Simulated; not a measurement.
# Lu2Br2O2, PBE: a self-consistent calculation at fixed positions

Program: an electronic-structure code (development build), plane waves with its own PAW datasets. The cell is a crystal's, with a point defect. It was generated, and needn't be a real material. It carries a charge of -1 e.

## Input

Lengths are in Å, energies in eV and positions fractional. Keys for the starting density, mixing and convergence are left out.

```yaml
crystal:
  lattice:
    - [3.809254, -0.039722, -0.108259]
    - [-0.039722, 3.660568, 0.042977]
    - [-0.240237, 0.095371, 8.561721]
  atoms:
    - { symbol: Lu, position: [0.733805, 0.715951, 0.365343] }
    - { symbol: Br, position: [0.250358, 0.245132, 0.626682] }
    - { symbol: Br, position: [0.247703, 0.266854, 0.169921] }
    - { symbol: Lu, position: [0.780352, 0.739483, 0.835071] }
    - { symbol: O, position: [0.761468, 0.258797, 0.501259] }
    - { symbol: O, position: [0.253853, 0.747713, 0.48809] }
kpoints:
  mp_grid: { grid: [5, 5, 2], shift: [0.5, 0.5, 0.5] }
magnetization:
  spin_polarized: false
scf:
  occupations: { method: fermi_dirac }
  lower_state_search: "off"
hamiltonian:
  pseudopotentials: { kind: paw }
  xc: pbe
total_charge: -1
basis:
  ecutwfc: 420
```

## Result

- Free energy: -36155.2577 eV per cell, -6025.8763 eV per atom (its zero depends on the PAW datasets)
- Energy extrapolated to zero smearing: -36155.1992 eV per cell
- Valence electrons: 77
- k-points at the start of the run: 25
- Spin: not polarised

Electrons near each atom are the smooth valence density's integral over a sphere (radii in Å: Lu 1.40, Br 1.40, O 0.95). The spheres may overlap, only waves up to 11 Å⁻¹ are summed, and the values aren't ionic charges.

| Atom | Electrons |
|---|---|
| Lu 1 | 23.32 |
| Br 2 | 6.33 |
| Br 3 | 6.17 |
| Lu 4 | 22.77 |
| O 5 | 5.76 |
| O 6 | 5.74 |

Long-wave Fourier components of the smooth valence density, as the integral over the cell of the density times exp(-iG·r), in electrons:

| h k l | d, Å | Re | Im |
|---|---|---|---|
| 0 0 1 | 8.550 | -16.7 | 1.26 |
| 0 0 2 | 4.275 | -4.32 | 30.4 |
| 1 0 0 | 3.804 | 1.90 | 30.0 |
| 0 1 0 | 3.659 | -5.91 | 29.7 |
| 1 0 -1 | 3.550 | 5.65 | -6.74 |
| 1 0 1 | 3.405 | 0.07 | 2.02 |
| 0 1 1 | 3.391 | -0.26 | 0.31 |
| 0 1 -1 | 3.338 | 4.38 | -4.28 |
| 1 0 -2 | 2.925 | 34.4 | -9.36 |
| 0 0 3 | 2.850 | -12.2 | -8.40 |
| 0 1 2 | 2.811 | -35.0 | -12.7 |
| 1 0 2 | 2.766 | -35.2 | -7.14 |
| 0 1 -2 | 2.750 | 35.9 | -4.11 |
| 1 -1 0 | 2.664 | 27.2 | -5.42 |

This state isn't known to be the ground state.
